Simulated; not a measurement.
# Cs2B2H8, a composed functional: a self-consistent calculation at fixed positions

Program: an electronic-structure code (development build), plane waves with its own PAW datasets. The cell is a known structure type with other elements put in, then strained and with its atoms displaced. It was generated, and needn't be a real material.

## Input

Lengths are in Å, energies in eV and positions fractional. Keys for the starting density, mixing and convergence are left out.

```yaml
crystal:
  lattice:
    - [5.894363, -0.003696, 0.016448]
    - [-0.003696, 5.83917, 0.02565]
    - [0.011983, 0.018687, 4.327194]
  atoms:
    - { symbol: Cs, position: [0.244834, 0.260807, 0.320003] }
    - { symbol: Cs, position: [0.770409, 0.726128, 0.639428] }
    - { symbol: B, position: [0.264962, 0.733749, 0.971645] }
    - { symbol: B, position: [0.740062, 0.228302, 0.013755] }
    - { symbol: H, position: [0.416815, 0.749459, 0.183574] }
    - { symbol: H, position: [0.756719, 0.407135, 0.152806] }
    - { symbol: H, position: [0.065985, 0.768409, 0.153448] }
    - { symbol: H, position: [0.747657, 0.12493, 0.149149] }
    - { symbol: H, position: [0.908874, 0.273336, 0.832399] }
    - { symbol: H, position: [0.260724, 0.58486, 0.794191] }
    - { symbol: H, position: [0.563946, 0.284362, 0.837887] }
    - { symbol: H, position: [0.254948, 0.932234, 0.860609] }
kpoints:
  mp_grid: { grid: [3, 3, 4], shift: [0.0, 0.5, 0.5] }
magnetization:
  spin_polarized: false
scf:
  occupations: { method: fermi_dirac }
  lower_state_search: "off"
hamiltonian:
  pseudopotentials: { kind: paw }
  xc: { exchange: slater, correlation: lyp }
basis:
  ecutwfc: 420
```

## Result

- Free energy: -11285.5998 eV per cell, -940.4666 eV per atom (its zero depends on the PAW datasets)
- Energy extrapolated to zero smearing: -11285.5998 eV per cell
- Valence electrons: 32
- k-points at the start of the run: 18
- Spin: not polarised

Electrons near each atom are the smooth valence density's integral over a sphere (radii in Å: Cs 1.40, B 1.15, H 0.66). The spheres may overlap, only waves up to 11 Å⁻¹ are summed, and the values aren't ionic charges.

| Atom | Electrons |
|---|---|
| Cs 1 | 6.67 |
| Cs 2 | 6.67 |
| B 3 | 3.33 |
| B 4 | 3.82 |
| H 5 | 0.70 |
| H 6 | 0.76 |
| H 7 | 0.64 |
| H 8 | 1.11 |
| H 9 | 0.70 |
| H 10 | 0.79 |
| H 11 | 0.68 |
| H 12 | 0.73 |

Long-wave Fourier components of the smooth valence density, as its integral over the cell times exp(-iG·r), in electrons:

| h k l | d, Å | Re | Im |
|---|---|---|---|
| 1 0 0 | 5.894 | 0.56 | 0.04 |
| 0 1 0 | 5.839 | -1.60 | -0.37 |
| 0 0 1 | 4.327 | 2.36 | -0.46 |
| 1 -1 0 | 4.151 | 2.16 | -0.68 |
| 1 1 0 | 4.146 | -2.10 | 0.21 |
| 1 0 1 | 3.497 | -5.26 | -0.33 |
| 0 1 1 | 3.491 | -5.06 | -1.68 |
| 1 0 -1 | 3.479 | 4.05 | -0.63 |
| 0 1 -1 | 3.462 | 6.35 | -0.63 |
| 1 1 1 | 3.009 | 7.55 | 0.48 |
| 1 -1 -1 | 2.999 | -8.09 | 0.71 |
| 1 -1 1 | 2.992 | -6.41 | -0.09 |
| 1 1 -1 | 2.978 | 7.28 | -0.29 |
| 2 0 0 | 2.947 | -9.59 | 1.00 |

This state isn't known to be the ground state.
